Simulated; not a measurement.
# CdBa2SbO6, r2SCAN: a self-consistent calculation at fixed positions

Program: an electronic-structure code (development build), plane waves with its own PAW datasets. The cell is a known structure type with other elements put in, then strained and with its atoms displaced. It was generated, and needn't be a real material.

## Input

Lengths are in Å, energies in eV and positions fractional. Keys for the starting density, mixing and convergence are left out.

```yaml
crystal:
  lattice:
    - [-0.193119, 4.156131, 4.112474]
    - [4.136972, -0.028479, 3.947834]
    - [4.165835, 4.020354, -0.057342]
  atoms:
    - { symbol: Cd, position: [0.503781, 0.497549, 0.504626] }
    - { symbol: Ba, position: [0.245506, 0.250682, 0.252438] }
    - { symbol: Ba, position: [0.746138, 0.742267, 0.758786] }
    - { symbol: Sb, position: [0.00535, 1.6e-05, 0.001399] }
    - { symbol: O, position: [0.759158, 0.23739, 0.235585] }
    - { symbol: O, position: [0.236299, 0.769141, 0.222875] }
    - { symbol: O, position: [0.239925, 0.762022, 0.766466] }
    - { symbol: O, position: [0.761946, 0.23639, 0.767669] }
    - { symbol: O, position: [0.236679, 0.239251, 0.759059] }
    - { symbol: O, position: [0.761737, 0.768859, 0.228102] }
kpoints:
  mp_grid: { grid: [4, 4, 4], shift: [0.0, 0.0, 0.5] }
magnetization:
  spin_polarized: false
scf:
  occupations: { method: fermi_dirac }
  lower_state_search: "off"
hamiltonian:
  pseudopotentials: { kind: paw }
  xc: r2scan
basis:
  ecutwfc: 500
```

## Result

- Free energy: -30112.6681 eV per cell, -3011.2668 eV per atom (its zero depends on the PAW datasets)
- Energy extrapolated to zero smearing: -30112.5748 eV per cell
- Valence electrons: 91
- k-points at the start of the run: 32
- Spin: not polarised

Electrons near each atom are the smooth valence density's integral over a sphere (radii in Å: Cd 1.40, Ba 1.40, Sb 1.40, O 0.95). The spheres may overlap, only waves up to 11 Å⁻¹ are summed, and the values aren't ionic charges.

| Atom | Electrons |
|---|---|
| Cd 1 | 18.92 |
| Ba 2 | 7.38 |
| Ba 3 | 7.38 |
| Sb 4 | 14.34 |
| O 5 | 5.71 |
| O 6 | 5.79 |
| O 7 | 5.71 |
| O 8 | 5.74 |
| O 9 | 5.77 |
| O 10 | 5.75 |

Long-wave Fourier components of the smooth valence density, as its integral over the cell times exp(-iG·r), in electrons:

| h k l | d, Å | Re | Im |
|---|---|---|---|
| 1 0 0 | 4.962 | -2.73 | 0.01 |
| 0 0 1 | 4.751 | -1.25 | 0.46 |
| 0 1 0 | 4.705 | -2.51 | -0.30 |
| 1 1 1 | 4.669 | -1.77 | 0.17 |
| 0 1 1 | 4.241 | 26.5 | 0.17 |
| 1 0 1 | 4.099 | 26.4 | -1.11 |
| 1 1 0 | 4.054 | 26.3 | -0.87 |
| 1 0 -1 | 3.011 | 20.2 | 0.29 |
| 1 -1 0 | 3.006 | 20.1 | -0.73 |
| 2 1 1 | 2.919 | 19.5 | -1.63 |
| 1 1 2 | 2.893 | 19.5 | -1.26 |
| 1 2 1 | 2.856 | 19.0 | -0.38 |
| 0 1 -1 | 2.847 | 19.1 | 2.05 |
| 1 -1 -1 | 2.612 | -5.32 | -0.12 |

This state isn't known to be the ground state.
